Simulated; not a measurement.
# KCrF6Zr2, a composed functional: a self-consistent calculation at fixed positions

Program: an electronic-structure code (development build), plane waves with its own PAW datasets. The cell is a known structure type with other elements put in, at an estimated volume. It was generated, and needn't be a real material.

## Input

Lengths are in Å, energies in eV and positions fractional. Keys for the starting density, mixing and convergence are left out.

```yaml
crystal:
  lattice:
    - [0.0, 3.969507, 3.969507]
    - [3.969507, 0.0, 3.969507]
    - [3.969507, 3.969507, 0.0]
  atoms:
    - { symbol: K, position: [0.5, 0.5, 0.5] }
    - { symbol: Cr, position: [0.0, 0.0, 0.0] }
    - { symbol: F, position: [0.785, 0.215, 0.215] }
    - { symbol: F, position: [0.215, 0.785, 0.215] }
    - { symbol: F, position: [0.215, 0.785, 0.785] }
    - { symbol: F, position: [0.785, 0.215, 0.785] }
    - { symbol: F, position: [0.215, 0.215, 0.785] }
    - { symbol: F, position: [0.785, 0.785, 0.215] }
    - { symbol: Zr, position: [0.25, 0.25, 0.25] }
    - { symbol: Zr, position: [0.75, 0.75, 0.75] }
kpoints:
  mp_grid: { grid: [4, 4, 4], shift: [0.0, 0.0, 0.0] }
magnetization:
  spin_polarized: false
scf:
  occupations: { method: fermi_dirac }
  lower_state_search: "off"
hamiltonian:
  pseudopotentials: { kind: paw }
  xc: { exchange: r2scan, correlation: pbe }
total_charge: 2
basis:
  ecutwfc: 500
```

## Result

- Free energy: -18192.8722 eV per cell, -1819.2872 eV per atom (its zero depends on the PAW datasets)
- Energy extrapolated to zero smearing: -18192.7484 eV per cell
- Valence electrons: 87
- k-points at the start of the run: 8
- Spin: not polarised

Electrons near each atom are the smooth valence density's integral over a sphere (radii in Å: K 1.40, Cr 1.40, F 0.96, Zr 1.40). The spheres may overlap, only waves up to 11 Å⁻¹ are summed, and the values aren't ionic charges.

| Atom | Electrons |
|---|---|
| K 1 | 8.22 |
| Cr 2 | 17.82 |
| F 3 | 6.84 |
| F 4 | 6.84 |
| F 5 | 6.84 |
| F 6 | 6.84 |
| F 7 | 6.84 |
| F 8 | 6.84 |
| Zr 9 | 9.50 |
| Zr 10 | 9.50 |

Long-wave Fourier components of the smooth valence density, as its integral over the cell times exp(-iG·r), in electrons:

| h k l | d, Å | Re | Im |
|---|---|---|---|
| 0 0 1 | 4.584 | 12.8 | 0.00 |
| 0 1 0 | 4.584 | 12.8 | 0.00 |
| 1 0 0 | 4.584 | 12.8 | 0.00 |
| 1 1 1 | 4.584 | 12.8 | 0.00 |
| 0 1 1 | 3.970 | 15.4 | 0.00 |
| 1 0 1 | 3.970 | 15.4 | 0.00 |
| 1 1 0 | 3.970 | 15.4 | 0.00 |
| 0 1 -1 | 2.807 | 15.9 | 0.00 |
| 1 0 -1 | 2.807 | 15.9 | 0.00 |
| 1 1 2 | 2.807 | 15.9 | 0.00 |
| 1 2 1 | 2.807 | 15.9 | 0.00 |
| 1 -1 0 | 2.807 | 15.9 | 0.00 |
| 2 1 1 | 2.807 | 15.9 | 0.00 |
| 0 1 2 | 2.394 | 2.25 | 0.00 |

This state isn't known to be the ground state.
